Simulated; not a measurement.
# AgHMn3, PBE with spin-orbit coupling: a self-consistent calculation at fixed positions

Program: an electronic-structure code (development build), plane waves with its own PAW datasets. The cell is a known structure type with other elements put in, at an estimated volume. It was generated, and needn't be a real material.

## Input

Lengths are in Å, energies in eV and positions fractional. Keys for the starting density, mixing and convergence are left out.

```yaml
crystal:
  lattice:
    - [4.033445, 0.0, 0.0]
    - [0.0, 4.033445, 0.0]
    - [0.0, 0.0, 4.033445]
  atoms:
    - { symbol: Ag, position: [0.0, 0.0, 0.0] }
    - { symbol: H, position: [0.5, 0.5, 0.5] }
    - { symbol: Mn, position: [0.0, 0.5, 0.5] }
    - { symbol: Mn, position: [0.5, 0.0, 0.5] }
    - { symbol: Mn, position: [0.5, 0.5, 0.0] }
kpoints:
  mp_grid: { grid: [5, 5, 5], shift: [0.5, 0.5, 0.5] }
magnetization:
  noncollinear: true
  spin_orbit: true
scf:
  occupations: { method: fermi_dirac, width: 0.0162 }
hamiltonian:
  pseudopotentials: { kind: paw_fr }
  xc: pbe
basis:
  ecutwfc: 420
```

## Result

- Free energy: -19301.7133 eV per cell, -3860.3427 eV per atom (its zero depends on the PAW datasets)
- Energy extrapolated to zero smearing: -19301.7092 eV per cell
- Valence electrons: 65
- k-points at the start of the run: 10
- Spin: spinor wavefunctions, with every site's spin moment under 0.01 μB

Electrons near each atom are the smooth valence density's integral over a sphere (radii in Å: Ag 1.40, H 0.66, Mn 1.40). The spheres may overlap, only waves up to 11 Å⁻¹ are summed, and the values aren't ionic charges.

| Atom | Electrons |
|---|---|
| Ag 1 | 18.14 |
| H 2 | 0.64 |
| Mn 3 | 14.24 |
| Mn 4 | 14.24 |
| Mn 5 | 14.24 |

Long-wave Fourier components of the smooth valence density, as its integral over the cell times exp(-iG·r), in electrons:

| h k l | d, Å | Re | Im |
|---|---|---|---|
| 0 0 1 | 4.033 | 2.17 | 0.00 |
| 0 1 0 | 4.033 | 2.17 | 0.00 |
| 1 0 0 | 4.033 | 2.17 | 0.00 |
| 0 1 1 | 2.852 | 2.68 | 0.00 |
| 0 1 -1 | 2.852 | 2.68 | 0.00 |
| 1 0 1 | 2.852 | 2.68 | 0.00 |
| 1 0 -1 | 2.852 | 2.68 | 0.00 |
| 1 1 0 | 2.852 | 2.68 | 0.00 |
| 1 -1 0 | 2.852 | 2.68 | 0.00 |
| 1 1 1 | 2.329 | 35.2 | 0.00 |
| 1 1 -1 | 2.329 | 35.2 | 0.00 |
| 1 -1 1 | 2.329 | 35.2 | 0.00 |
| 1 -1 -1 | 2.329 | 35.2 | 0.00 |
| 0 0 2 | 2.017 | 31.4 | 0.00 |

A later search on this cell and these settings reached a state 559 meV per atom lower, so the state above isn't the ground state.
